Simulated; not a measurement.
# CB2TmNi2, a composed functional: a self-consistent calculation at fixed positions

Program: an electronic-structure code (development build), plane waves with its own PAW datasets. The cell is a known structure type with other elements put in, then strained and with its atoms displaced. It was generated, and needn't be a real material.

## Input

Lengths are in Å, energies in eV and positions fractional. Keys for the starting density, mixing and convergence are left out.

```yaml
crystal:
  lattice:
    - [0.101895, 3.454878, 0.002883]
    - [3.587819, 0.101895, -0.024389]
    - [1.880773, 1.774141, -5.2885]
  atoms:
    - { symbol: C, position: [0.980727, 0.987279, 0.01227] }
    - { symbol: B, position: [0.110523, 0.122067, 0.743465] }
    - { symbol: B, position: [0.885873, 0.85044, 0.294094] }
    - { symbol: Tm, position: [0.476512, 0.472212, 0.002252] }
    - { symbol: Ni, position: [0.781053, 0.267031, 0.482915] }
    - { symbol: Ni, position: [0.277329, 0.781596, 0.500461] }
kpoints:
  mp_grid: { grid: [6, 5, 4], shift: [0.5, 0.5, 0.0] }
magnetization:
  spin_polarized: false
scf:
  occupations: { method: cold, width: 0.0126 }
  lower_state_search: "off"
hamiltonian:
  pseudopotentials: { kind: paw }
  xc:
    exchange: { pbe: { weight: 1.0, kappa: 1.191, mu: 0.1747 } }
    correlation: { pbe: { weight: 1.0, beta: 0.0482 } }
basis:
  ecutwfc: 420
```

## Result

- Free energy: -25087.8829 eV per cell, -4181.3138 eV per atom (its zero depends on the PAW datasets)
- Energy extrapolated to zero smearing: -25087.8834 eV per cell
- Valence electrons: 69
- k-points at the start of the run: 60
- Spin: not polarised

Electrons near each atom are the smooth valence density's integral over a sphere (radii in Å: C 1.06, B 1.15, Tm 1.40, Ni 1.38). The spheres may overlap, only waves up to 11 Å⁻¹ are summed, and the values aren't ionic charges.

| Atom | Electrons |
|---|---|
| C 1 | 4.33 |
| B 2 | 3.40 |
| B 3 | 3.47 |
| Tm 4 | 21.04 |
| Ni 5 | 18.13 |
| Ni 6 | 18.12 |

Long-wave Fourier components of the smooth valence density, as the integral over the cell of the density times exp(-iG·r), in electrons:

| h k l | d, Å | Re | Im |
|---|---|---|---|
| 0 0 1 | 5.277 | -9.97 | -2.16 |
| 0 1 1 | 3.407 | -14.7 | -2.48 |
| 0 1 0 | 3.379 | -10.4 | -2.73 |
| 1 0 0 | 3.282 | -11.1 | -2.17 |
| 1 0 1 | 3.278 | -11.0 | -2.44 |
| 0 0 2 | 2.639 | 39.7 | 2.45 |
| 1 1 1 | 2.561 | -6.19 | 11.5 |
| 0 1 2 | 2.528 | -9.86 | -2.13 |
| 0 1 -1 | 2.493 | -13.2 | -2.73 |
| 1 0 -1 | 2.466 | -14.8 | -1.68 |
| 1 0 2 | 2.461 | -15.9 | -1.11 |
| 1 -1 0 | 2.417 | -6.70 | 0.30 |
| 1 1 2 | 2.311 | 36.3 | -1.36 |
| 1 1 0 | 2.296 | 36.1 | -3.18 |

This state isn't known to be the ground state. Spin polarisation was switched off, and a magnetic state may lie much lower.
